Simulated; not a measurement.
# H2Sn2Ga2YCa, PBE: a self-consistent calculation at fixed positions

Program: an electronic-structure code (development build), plane waves with its own PAW datasets. The cell is a crystal's, with a point defect. It was generated, and needn't be a real material.

## Input

Lengths are in Å, energies in eV and positions fractional. Keys for the starting density, mixing and convergence are left out.

```yaml
crystal:
  lattice:
    - [6.538363, 3.774045, -0.002032]
    - [-2.170154, 3.757936, -0.013755]
    - [0.00664, -0.01416, 4.901931]
  atoms:
    - { symbol: H, position: [0.324366, 0.045564, 0.952967] }
    - { symbol: H, position: [0.830876, 0.464532, 0.948364] }
    - { symbol: Sn, position: [0.167489, 0.530789, 0.442024] }
    - { symbol: Sn, position: [0.657329, 0.986429, 0.463783] }
    - { symbol: Ga, position: [0.333766, 0.00106, 0.644128] }
    - { symbol: Ga, position: [0.851776, 0.518207, 0.614503] }
    - { symbol: "Y", position: [0.992656, 0.027207, 0.048536] }
    - { symbol: Ca, position: [0.494657, 0.499288, 0.971359] }
kpoints:
  mp_grid: { grid: [3, 4, 4], shift: [0.0, 0.5, 0.5] }
magnetization:
  spin_polarized: false
scf:
  occupations: { method: fermi_dirac }
  lower_state_search: "off"
hamiltonian:
  pseudopotentials: { kind: paw }
  xc: pbe
basis:
  ecutwfc: 420
```

## Result

- Free energy: -25313.5720 eV per cell, -3164.1965 eV per atom (its zero depends on the PAW datasets)
- Energy extrapolated to zero smearing: -25313.5125 eV per cell
- Valence electrons: 77
- k-points at the start of the run: 24
- Spin: not polarised

Electrons near each atom are the smooth valence density's integral over a sphere (radii in Å: H 0.66, Sn 1.40, Ga 1.40, Y 1.40, Ca 1.40). The spheres may overlap, only waves up to 11 Å⁻¹ are summed, and the values aren't ionic charges.

| Atom | Electrons |
|---|---|
| H 1 | 0.71 |
| H 2 | 0.67 |
| Sn 3 | 12.44 |
| Sn 4 | 12.39 |
| Ga 5 | 12.42 |
| Ga 6 | 12.29 |
| Y 7 | 8.79 |
| Ca 8 | 8.41 |

Long-wave Fourier components of the smooth valence density, as its integral over the cell times exp(-iG·r), in electrons:

| h k l | d, Å | Re | Im |
|---|---|---|---|
| 1 0 0 | 7.549 | 1.13 | -1.03 |
| 0 0 1 | 4.902 | -19.9 | 9.08 |
| 0 1 0 | 4.340 | 0.22 | 2.36 |
| 1 0 -1 | 4.112 | -1.34 | 3.23 |
| 1 0 1 | 4.110 | -0.38 | -4.61 |
| 2 0 0 | 3.775 | -4.63 | 3.57 |
| 1 -1 0 | 3.763 | -8.90 | -1.43 |
| 1 1 0 | 3.762 | -9.00 | -1.17 |
| 0 1 -1 | 3.260 | 0.30 | -3.95 |
| 0 1 1 | 3.239 | 0.15 | -4.82 |
| 1 1 -1 | 2.993 | 9.72 | 1.23 |
| 1 -1 1 | 2.992 | 40.5 | -6.25 |
| 2 0 -1 | 2.991 | 37.8 | 8.07 |
| 2 0 1 | 2.990 | 4.92 | 0.54 |

This state isn't known to be the ground state.
